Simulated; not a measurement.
# La4Ir4Si4, r2SCAN: a self-consistent calculation at fixed positions

Program: an electronic-structure code (development build), plane waves with its own PAW datasets. The cell is disordered. It was generated, and needn't be a real material.

## Input

Lengths are in Å, energies in eV and positions fractional. Keys for the starting density, mixing and convergence are left out.

```yaml
crystal:
  lattice:
    - [7.10053, -0.823311, 0.311214]
    - [-0.746441, 6.050146, -0.381689]
    - [1.040751, -0.476995, 6.159937]
  atoms:
    - { symbol: La, position: [0.308215, 0.590288, 0.361095] }
    - { symbol: La, position: [0.731015, 0.363761, 0.58526] }
    - { symbol: La, position: [0.705289, 0.033683, 0.973144] }
    - { symbol: La, position: [0.944789, 0.65852, 0.129158] }
    - { symbol: Ir, position: [0.431796, 0.606512, 0.862988] }
    - { symbol: Ir, position: [0.014367, 0.172196, 0.235886] }
    - { symbol: Ir, position: [0.302334, 0.101203, 0.38089] }
    - { symbol: Ir, position: [0.349976, 0.206847, 0.984953] }
    - { symbol: Si, position: [0.666221, 0.779703, 0.52821] }
    - { symbol: Si, position: [0.962279, 0.991831, 0.56727] }
    - { symbol: Si, position: [0.431457, 0.973502, 0.649797] }
    - { symbol: Si, position: [0.09389, 0.263546, 0.812221] }
kpoints:
  mp_grid: { grid: [3, 3, 3], shift: [0.5, 0.5, 0.5] }
magnetization:
  spin_polarized: false
scf:
  occupations: { method: cold, width: 0.0254 }
  lower_state_search: "off"
hamiltonian:
  pseudopotentials: { kind: paw }
  xc: r2scan
basis:
  ecutwfc: 500
```

## Result

- Free energy: -75413.6579 eV per cell, -6284.4715 eV per atom (its zero depends on the PAW datasets)
- Energy extrapolated to zero smearing: -75413.6582 eV per cell
- Valence electrons: 128
- k-points at the start of the run: 14
- Spin: not polarised

Electrons near each atom are the smooth valence density's integral over a sphere (radii in Å: La 1.40, Ir 1.40, Si 1.40). The spheres may overlap, only waves up to 11 Å⁻¹ are summed, and the values aren't ionic charges.

| Atom | Electrons |
|---|---|
| La 1 | 8.33 |
| La 2 | 8.39 |
| La 3 | 8.46 |
| La 4 | 8.25 |
| Ir 5 | 15.99 |
| Ir 6 | 16.28 |
| Ir 7 | 16.18 |
| Ir 8 | 16.26 |
| Si 9 | 3.88 |
| Si 10 | 3.97 |
| Si 11 | 3.91 |
| Si 12 | 3.56 |

Long-wave Fourier components of the smooth valence density, as its integral over the cell times exp(-iG·r), in electrons:

| h k l | d, Å | Re | Im |
|---|---|---|---|
| 1 0 0 | 6.827 | -9.87 | -22.1 |
| 0 0 1 | 6.079 | 10.0 | -12.0 |
| 0 1 0 | 5.896 | 8.68 | -22.9 |
| 1 0 1 | 5.030 | -17.2 | -25.5 |
| 1 -1 0 | 5.018 | 18.5 | 4.93 |
| 0 1 -1 | 4.489 | 8.05 | 11.0 |
| 1 -1 1 | 4.404 | 2.84 | 3.52 |
| 1 0 -1 | 4.170 | 4.66 | 20.5 |
| 1 1 0 | 4.058 | -3.10 | -10.4 |
| 0 1 1 | 4.014 | -14.3 | -13.8 |
| 1 -1 -1 | 3.493 | 12.0 | 11.4 |
| 1 1 1 | 3.429 | -11.2 | 23.0 |
| 2 0 0 | 3.414 | -0.38 | 25.7 |
| 1 1 -1 | 3.323 | 2.03 | 3.62 |

This state isn't known to be the ground state.
